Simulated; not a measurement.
# Si2O6Na4, r2SCAN: a self-consistent calculation at fixed positions

Program: an electronic-structure code (development build), plane waves with its own PAW datasets. The cell is a slab in vacuum. It was generated, and needn't be a real material.

## Input

Lengths are in Å, energies in eV and positions fractional. Keys for the starting density, mixing and convergence are left out.

```yaml
crystal:
  lattice:
    - [6.022212, 0.0, 0.0]
    - [-3.06096, -5.290573, 0.0]
    - [0.0, 0.0, 20.07531228]
  atoms:
    - { symbol: Si, position: [0.018371, 0.197226, 0.42496759] }
    - { symbol: Si, position: [0.952001, 0.85344, 0.52966509] }
    - { symbol: O, position: [0.255498, 0.425832, 0.42340562] }
    - { symbol: O, position: [0.761865, 0.597408, 0.54768264] }
    - { symbol: O, position: [0.764923, 0.148814, 0.42716244] }
    - { symbol: O, position: [0.230539, 0.784605, 0.54914477] }
    - { symbol: Na, position: [0.419485, 0.572698, 0.53988268] }
    - { symbol: Na, position: [0.630252, 0.455946, 0.42616651] }
    - { symbol: Na, position: [0.632051, 0.157929, 0.548568] }
    - { symbol: Na, position: [0.320473, 0.826804, 0.43596988] }
    - { symbol: O, position: [0.016991, 0.07466, 0.57659438] }
    - { symbol: O, position: [0.011486, 0.964595, 0.451097] }
kpoints:
  mp_grid: { grid: [4, 4, 1], shift: [0.5, 0.5, 0.0] }
magnetization:
  spin_polarized: false
scf:
  occupations: { method: fermi_dirac }
  lower_state_search: "off"
hamiltonian:
  pseudopotentials: { kind: paw }
  xc: r2scan
efield:
  axis: 3
  dipole_correction: true
basis:
  ecutwfc: 500
```

## Result

- Free energy: -10648.3463 eV per cell, -887.3622 eV per atom (its zero depends on the PAW datasets)
- Energy extrapolated to zero smearing: -10648.3116 eV per cell
- Valence electrons: 80
- k-points at the start of the run: 8
- Spin: not polarised

Electrons near each atom are the smooth valence density's integral over a sphere (radii in Å: Si 1.40, O 0.95, Na 1.40). The spheres may overlap, only waves up to 11 Å⁻¹ are summed, and the values aren't ionic charges.

| Atom | Electrons |
|---|---|
| Si 1 | 9.18 |
| Si 2 | 7.65 |
| O 3 | 6.00 |
| O 4 | 5.97 |
| O 5 | 6.00 |
| O 6 | 5.62 |
| Na 7 | 8.67 |
| Na 8 | 8.33 |
| Na 9 | 8.27 |
| Na 10 | 8.40 |
| O 11 | 5.81 |
| O 12 | 6.08 |

Long-wave Fourier components of the smooth valence density, as its integral over the cell times exp(-iG·r), in electrons:

| h k l | d, Å | Re | Im |
|---|---|---|---|
| 0 0 1 | 20.075 | -73.6 | -4.25 |
| 0 0 2 | 10.038 | 56.0 | 6.55 |
| 0 0 3 | 6.692 | -31.6 | -5.80 |
| 0 1 0 | 5.291 | 0.98 | 1.81 |
| 1 -1 0 | 5.255 | 2.02 | 1.12 |
| 1 0 0 | 5.213 | -3.52 | -0.10 |
| 0 1 1 | 5.116 | -3.66 | -0.49 |
| 0 1 -1 | 5.116 | 1.91 | -4.45 |
| 1 -1 1 | 5.084 | -0.28 | 0.19 |
| 1 -1 -1 | 5.084 | -3.03 | -1.54 |
| 1 0 1 | 5.045 | 2.51 | 1.12 |
| 1 0 -1 | 5.045 | 4.73 | -0.92 |
| 0 0 4 | 5.019 | 5.88 | 2.02 |
| 0 1 2 | 4.680 | 5.37 | 1.16 |

This state isn't known to be the ground state.
